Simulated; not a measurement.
# Al4O8H4, r2SCAN: a self-consistent calculation at fixed positions

Program: an electronic-structure code (development build), plane waves with its own PAW datasets. The cell is a known structure type with other elements put in, at an estimated volume, with no exact symmetry. It was generated, and needn't be a real material.

## Input

Lengths are in Å, energies in eV and positions fractional. Keys for the starting density, mixing and convergence are left out.

```yaml
crystal:
  lattice:
    - [4.35933006, -0.1207214, 0.13383855]
    - [-0.25855802, 9.25500805, -0.0493572]
    - [0.08653138, -0.01489956, 2.84510059]
  atoms:
    - { symbol: Al, position: [0.046721, 0.854036, 0.734951] }
    - { symbol: Al, position: [0.952263, 0.141117, 0.244173] }
    - { symbol: Al, position: [0.552263, 0.644368, 0.247817] }
    - { symbol: Al, position: [0.458236, 0.355949, 0.748565] }
    - { symbol: O, position: [0.710286, 0.200897, 0.746892] }
    - { symbol: O, position: [0.285237, 0.801599, 0.238569] }
    - { symbol: O, position: [0.213253, 0.297571, 0.248372] }
    - { symbol: O, position: [0.78445, 0.699014, 0.770637] }
    - { symbol: O, position: [0.195455, 0.052722, 0.753519] }
    - { symbol: O, position: [0.799067, 0.943471, 0.256403] }
    - { symbol: O, position: [0.695642, 0.444353, 0.250302] }
    - { symbol: O, position: [0.304993, 0.554516, 0.753876] }
    - { symbol: H, position: [0.416402, 0.087922, 0.754491] }
    - { symbol: H, position: [0.595559, 0.911954, 0.254514] }
    - { symbol: H, position: [0.914168, 0.40962, 0.247923] }
    - { symbol: H, position: [0.08861, 0.587938, 0.743193] }
kpoints:
  mp_grid: { grid: [4, 2, 6], shift: [0.0, 0.0, 0.5] }
magnetization:
  spin_polarized: false
scf:
  occupations: { method: fermi_dirac }
  lower_state_search: "off"
hamiltonian:
  pseudopotentials: { kind: paw }
  xc: r2scan
basis:
  ecutwfc: 500
```

## Result

- Free energy: -6792.4544 eV per cell, -424.5284 eV per atom (its zero depends on the PAW datasets)
- Energy extrapolated to zero smearing: -6792.4544 eV per cell
- Valence electrons: 64
- k-points at the start of the run: 24
- Spin: not polarised

Electrons near each atom are the smooth valence density's integral over a sphere (radii in Å: Al 1.40, O 0.95, H 0.66). The spheres may overlap, only waves up to 11 Å⁻¹ are summed, and the values aren't ionic charges.

| Atom | Electrons |
|---|---|
| Al 1 | 4.14 |
| Al 2 | 4.05 |
| Al 3 | 4.12 |
| Al 4 | 4.07 |
| O 5 | 5.93 |
| O 6 | 5.93 |
| O 7 | 5.96 |
| O 8 | 6.00 |
| O 9 | 6.04 |
| O 10 | 6.10 |
| O 11 | 6.03 |
| O 12 | 6.02 |
| H 13 | 0.99 |
| H 14 | 1.21 |
| H 15 | 0.93 |
| H 16 | 0.95 |

Long-wave Fourier components of the smooth valence density, as the integral over the cell of the density times exp(-iG·r), in electrons:

| h k l | d, Å | Re | Im |
|---|---|---|---|
| 0 1 0 | 9.244 | 0.14 | 0.06 |
| 0 2 0 | 4.622 | -1.13 | 0.21 |
| 1 0 0 | 4.348 | -0.29 | 0.13 |
| 1 -1 0 | 4.021 | 5.60 | -0.25 |
| 1 1 0 | 3.854 | 5.30 | -0.08 |
| 1 -2 0 | 3.258 | 0.75 | -0.09 |
| 1 2 0 | 3.083 | -0.90 | -0.06 |
| 0 3 0 | 3.081 | 0.01 | 0.51 |
| 0 0 1 | 2.841 | 0.85 | -0.04 |
| 0 1 -1 | 2.722 | -0.23 | 0.91 |
| 0 1 1 | 2.710 | -0.32 | 0.63 |
| 1 -3 0 | 2.582 | 5.09 | 0.28 |
| 1 3 0 | 2.451 | 5.26 | 0.09 |
| 1 0 1 | 2.447 | 0.45 | -0.29 |

This state isn't known to be the ground state.
